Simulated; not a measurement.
# Cu2La2Se2O2, r2SCAN +U: a self-consistent calculation at fixed positions

Program: an electronic-structure code (development build), plane waves with its own PAW datasets. The cell is strained, with displaced atoms. It was generated, and needn't be a real material.

## Input

Lengths are in Å, energies in eV and positions fractional. Keys for the starting density, mixing and convergence are left out.

```yaml
crystal:
  lattice:
    - [4.104741, -0.12797, -0.092513]
    - [-0.12797, 4.07327, -0.093283]
    - [-0.200112, -0.201779, 8.456676]
  atoms:
    - { symbol: Cu, position: [0.255643, 0.747089, 0.497627] }
    - { symbol: Cu, position: [0.754847, 0.27093, 0.491675] }
    - { symbol: La, position: [0.262331, 0.225317, 0.138579] }
    - { symbol: La, position: [0.752138, 0.763547, 0.864064] }
    - { symbol: Se, position: [0.247351, 0.256192, 0.674802] }
    - { symbol: Se, position: [0.763147, 0.740402, 0.322377] }
    - { symbol: O, position: [0.242771, 0.761037, 0.990397] }
    - { symbol: O, position: [0.735286, 0.251071, 0.996438] }
kpoints:
  mp_grid: { grid: [5, 5, 2], shift: [0.0, 0.5, 0.0] }
magnetization:
  spin_polarized: true
scf:
  occupations: { method: fermi_dirac }
hamiltonian:
  pseudopotentials: { kind: paw }
  xc: r2scan
  hubbard:
    projectors: all-electron-ortho-atomic
    sites: [{ species: Cu, l: d, u: 4.78, j: 0.89 }]
basis:
  ecutwfc: 500
```

## Result

- Free energy: -37896.7439 eV per cell, -4737.0930 eV per atom (its zero depends on the PAW datasets)
- Energy extrapolated to zero smearing: -37896.7439 eV per cell
- Valence electrons: 104
- k-points at the start of the run: 26
- Spin: collinear, with every site's spin moment under 0.01 μB

Electrons near each atom are the smooth valence density's integral over a sphere (radii in Å: Cu 1.40, La 1.40, Se 1.40, O 0.95). The spheres may overlap, only waves up to 11 Å⁻¹ are summed, and the values aren't ionic charges.

| Atom | Electrons |
|---|---|
| Cu 1 | 18.54 |
| Cu 2 | 18.54 |
| La 3 | 8.30 |
| La 4 | 8.35 |
| Se 5 | 15.22 |
| Se 6 | 15.25 |
| O 7 | 5.79 |
| O 8 | 5.77 |

Long-wave Fourier components of the smooth valence density, as its integral over the cell times exp(-iG·r), in electrons:

| h k l | d, Å | Re | Im |
|---|---|---|---|
| 0 0 1 | 8.443 | -26.1 | -0.94 |
| 0 0 2 | 4.221 | 25.9 | 2.86 |
| 1 0 0 | 4.095 | 0.55 | -0.03 |
| 0 1 0 | 4.064 | -1.95 | 0.16 |
| 1 0 -1 | 3.757 | -15.5 | 0.70 |
| 0 1 -1 | 3.734 | -8.96 | 0.06 |
| 1 0 1 | 3.616 | 13.6 | -0.05 |
| 0 1 1 | 3.594 | 17.0 | 0.23 |
| 1 0 -2 | 3.013 | 25.4 | -1.18 |
| 0 1 -2 | 3.002 | 23.3 | 0.59 |
| 1 -1 0 | 2.982 | -8.69 | -3.25 |
| 1 0 2 | 2.871 | -25.9 | 0.69 |
| 0 1 2 | 2.858 | -24.8 | -0.61 |
| 0 0 3 | 2.814 | -5.15 | -1.08 |

This state isn't known to be the ground state.
